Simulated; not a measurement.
# Fe2C2O6, PBE +U: a self-consistent calculation at fixed positions

Program: an electronic-structure code (development build), plane waves with its own PAW datasets. The cell is strained, with displaced atoms. It was generated, and needn't be a real material.

## Input

Lengths are in Å, energies in eV and positions fractional. Keys for the starting density, mixing and convergence are left out.

```yaml
crystal:
  lattice:
    - [4.718993, -0.001207, 0.087736]
    - [-2.360542, 4.16272, -0.073218]
    - [-2.263976, 1.350943, 5.323308]
  atoms:
    - { symbol: Fe, position: [0.020106, 0.006705, 0.000352], spin: 4.0 }
    - { symbol: Fe, position: [0.503178, 0.493916, 0.487129], spin: -4.0 }
    - { symbol: C, position: [0.261169, 0.749046, 0.756905] }
    - { symbol: C, position: [0.750226, 0.257356, 0.250454] }
    - { symbol: O, position: [0.530077, 0.761743, 0.744956] }
    - { symbol: O, position: [0.23504, 0.023288, 0.748823] }
    - { symbol: O, position: [0.983098, 0.483426, 0.747854] }
    - { symbol: O, position: [0.477672, 0.260177, 0.254208] }
    - { symbol: O, position: [0.738381, 0.972047, 0.238582] }
    - { symbol: O, position: [0.045268, 0.531935, 0.252676] }
kpoints:
  mp_grid: { grid: [5, 5, 4], shift: [0.0, 0.0, 0.0] }
magnetization:
  spin_polarized: true
scf:
  occupations: { method: tetrahedron }
hamiltonian:
  pseudopotentials: { kind: paw }
  xc: pbe
  hubbard:
    projectors: all-electron-ortho-atomic
    sites: [{ species: Fe, l: d, u_eff: 5.98 }]
basis:
  ecutwfc: 420
```

## Result

- Free energy: -12862.2249 eV per cell, -1286.2225 eV per atom (its zero depends on the PAW datasets)
- Valence electrons: 76
- k-points at the start of the run: 51
- Spin: collinear
- Total spin moment of the cell: about 0.0 μB

Electrons near each atom are the smooth valence density's integral over a sphere (radii in Å: Fe 1.40, C 1.06, O 0.95). The spheres may overlap, only waves up to 11 Å⁻¹ are summed, and the values aren't ionic charges. The spin moments are the program's own, from other spheres that don't overlap.

| Atom | Electrons | Spin moment, μB |
|---|---|---|
| Fe 1 | 15.07 | 3.45 |
| Fe 2 | 15.11 | -3.43 |
| C 3 | 5.71 | 0.00 |
| C 4 | 5.33 | 0.00 |
| O 5 | 5.98 | 0.00 |
| O 6 | 5.89 | 0.01 |
| O 7 | 5.93 | 0.00 |
| O 8 | 5.97 | 0.00 |
| O 9 | 5.85 | 0.00 |
| O 10 | 5.85 | 0.00 |

Long-wave Fourier components of the smooth valence density, as its integral over the cell times exp(-iG·r), in electrons:

| h k l | d, Å | Re | Im |
|---|---|---|---|
| 0 0 1 | 5.374 | 0.04 | -1.09 |
| 0 1 0 | 4.043 | -0.08 | -0.38 |
| 1 0 0 | 4.000 | -0.24 | -2.00 |
| 1 -1 -1 | 3.941 | 0.02 | 0.86 |
| 1 -1 0 | 3.716 | 13.2 | -1.09 |
| 0 1 1 | 3.677 | 13.6 | 1.81 |
| 1 0 -1 | 3.621 | 13.5 | -3.33 |
| 0 1 -1 | 2.916 | 32.3 | -1.45 |
| 1 0 1 | 2.912 | 31.5 | 0.31 |
| 1 -1 -2 | 2.822 | 29.9 | -3.53 |
| 0 0 2 | 2.687 | -7.18 | 1.19 |
| 1 -1 1 | 2.584 | 0.06 | -0.68 |
| 0 1 2 | 2.532 | 0.60 | -3.69 |
| 1 0 -2 | 2.505 | -0.45 | 1.04 |

This state isn't known to be the ground state.
